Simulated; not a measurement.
# CuCoP2O7, r2SCAN: a self-consistent calculation at fixed positions

Program: an electronic-structure code (development build), plane waves with its own PAW datasets. The cell is strained, with displaced atoms. It was generated, and needn't be a real material.

## Input

Lengths are in Å, energies in eV and positions fractional. Keys for the starting density, mixing and convergence are left out.

```yaml
crystal:
  lattice:
    - [1.868112, -4.255357, 0.015445]
    - [2.583653, 2.001425, 4.204492]
    - [-2.336027, -1.939981, 4.031674]
  atoms:
    - { symbol: Cu, position: [0.751586, 0.915934, 0.529602] }
    - { symbol: Co, position: [0.682713, 0.246593, 0.948284] }
    - { symbol: P, position: [0.293893, 0.40953, 0.402476] }
    - { symbol: P, position: [0.166608, 0.81658, 0.023216] }
    - { symbol: O, position: [0.986603, 0.247826, 0.623076] }
    - { symbol: O, position: [0.472044, 0.265975, 0.216895] }
    - { symbol: O, position: [0.506683, 0.549124, 0.575652] }
    - { symbol: O, position: [0.200835, 0.528297, 0.175499] }
    - { symbol: O, position: [0.475061, 0.954589, 0.869242] }
    - { symbol: O, position: [0.90899, 0.633514, 0.872073] }
    - { symbol: O, position: [0.95965, 0.962752, 0.142783] }
kpoints:
  mp_grid: { grid: [4, 4, 4], shift: [0.0, 0.5, 0.0] }
magnetization:
  spin_polarized: false
scf:
  occupations: { method: fermi_dirac }
  lower_state_search: "off"
hamiltonian:
  pseudopotentials: { kind: paw }
  xc: r2scan
basis:
  ecutwfc: 500
```

## Result

- Free energy: -17254.5713 eV per cell, -1568.5974 eV per atom (its zero depends on the PAW datasets)
- Energy extrapolated to zero smearing: -17254.4623 eV per cell
- Valence electrons: 88
- k-points at the start of the run: 32
- Spin: not polarised

Electrons near each atom are the smooth valence density's integral over a sphere (radii in Å: Cu 1.40, Co 1.39, P 1.39, O 0.95). The spheres may overlap, only waves up to 11 Å⁻¹ are summed, and the values aren't ionic charges.

| Atom | Electrons |
|---|---|
| Cu 1 | 18.59 |
| Co 2 | 17.88 |
| P 3 | 9.96 |
| P 4 | 9.13 |
| O 5 | 5.87 |
| O 6 | 6.16 |
| O 7 | 5.75 |
| O 8 | 6.39 |
| O 9 | 6.02 |
| O 10 | 5.67 |
| O 11 | 5.98 |

Long-wave Fourier components of the smooth valence density, as its integral over the cell times exp(-iG·r), in electrons:

| h k l | d, Å | Re | Im |
|---|---|---|---|
| 0 1 0 | 5.036 | 9.37 | -6.58 |
| 0 0 1 | 4.756 | 3.56 | 5.52 |
| 1 0 0 | 4.488 | -4.33 | 22.8 |
| 0 1 1 | 4.112 | -6.42 | -8.14 |
| 1 -1 0 | 3.744 | -1.23 | 9.47 |
| 1 0 1 | 3.687 | -14.8 | -5.68 |
| 1 1 1 | 3.069 | 23.3 | -3.89 |
| 1 1 0 | 3.060 | 4.37 | 24.1 |
| 0 1 -1 | 3.040 | -3.70 | -14.8 |
| 1 -1 -1 | 2.997 | -22.9 | -17.1 |
| 1 0 -1 | 2.960 | 11.2 | -3.15 |
| 1 -1 1 | 2.889 | -26.2 | -31.8 |
| 0 2 1 | 2.557 | -11.4 | -14.6 |
| 0 2 0 | 2.518 | 0.59 | 9.73 |

This state isn't known to be the ground state.
